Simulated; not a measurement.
# YBaZn2O5, r2SCAN: a self-consistent calculation at fixed positions

Program: an electronic-structure code (development build), plane waves with its own PAW datasets. The cell is disordered. It was generated, and needn't be a real material.

## Input

Lengths are in Å, energies in eV and positions fractional. Keys for the starting density, mixing and convergence are left out.

```yaml
crystal:
  lattice:
    - [4.619767, -0.129163, -0.202137]
    - [0.005434, 4.914416, -0.70002]
    - [-0.563298, 0.429002, 5.48234]
  atoms:
    - { symbol: "Y", position: [0.971074, 0.639346, 0.761613] }
    - { symbol: Ba, position: [0.385265, 0.081653, 0.11071] }
    - { symbol: Zn, position: [0.429667, 0.673912, 0.479992] }
    - { symbol: Zn, position: [0.931925, 0.280413, 0.369356] }
    - { symbol: O, position: [0.330471, 0.03665, 0.635535] }
    - { symbol: O, position: [0.84329, 0.826494, 0.304053] }
    - { symbol: O, position: [0.011248, 0.147756, 0.714817] }
    - { symbol: O, position: [0.597156, 0.246162, 0.571072] }
    - { symbol: O, position: [0.63599, 0.55302, 0.190659] }
kpoints:
  mp_grid: { grid: [4, 4, 4], shift: [0.5, 0.0, 0.0] }
magnetization:
  spin_polarized: false
scf:
  occupations: { method: fermi_dirac }
  lower_state_search: "off"
hamiltonian:
  pseudopotentials: { kind: paw }
  xc: r2scan
basis:
  ecutwfc: 500
```

## Result

- Free energy: -19309.2041 eV per cell, -2145.4671 eV per atom (its zero depends on the PAW datasets)
- Energy extrapolated to zero smearing: -19309.1243 eV per cell
- Valence electrons: 75
- k-points at the start of the run: 32
- Spin: not polarised

Electrons near each atom are the smooth valence density's integral over a sphere (radii in Å: Y 1.40, Ba 1.40, Zn 1.40, O 0.95). The spheres may overlap, only waves up to 11 Å⁻¹ are summed, and the values aren't ionic charges.

| Atom | Electrons |
|---|---|
| Y 1 | 8.81 |
| Ba 2 | 7.51 |
| Zn 3 | 11.51 |
| Zn 4 | 11.64 |
| O 5 | 5.56 |
| O 6 | 5.53 |
| O 7 | 5.61 |
| O 8 | 5.59 |
| O 9 | 5.61 |

Long-wave Fourier components of the smooth valence density, as its integral over the cell times exp(-iG·r), in electrons:

| h k l | d, Å | Re | Im |
|---|---|---|---|
| 0 0 1 | 5.455 | -21.5 | -3.67 |
| 0 1 0 | 4.952 | -0.21 | -2.60 |
| 1 0 0 | 4.574 | 0.78 | 3.70 |
| 0 1 -1 | 3.795 | 1.96 | -2.03 |
| 1 0 -1 | 3.794 | -6.60 | -5.88 |
| 0 1 1 | 3.550 | 2.45 | 5.63 |
| 1 -1 0 | 3.411 | -1.37 | -0.37 |
| 1 1 0 | 3.311 | 2.36 | -14.8 |
| 1 0 1 | 3.273 | 10.9 | 3.85 |
| 1 1 -1 | 3.043 | -4.41 | 9.34 |
| 1 -1 -1 | 2.981 | -2.94 | -6.07 |
| 1 -1 1 | 2.811 | 11.6 | -15.6 |
| 0 0 2 | 2.728 | -4.98 | -1.40 |
| 1 1 1 | 2.656 | -14.5 | 4.20 |

This state isn't known to be the ground state.
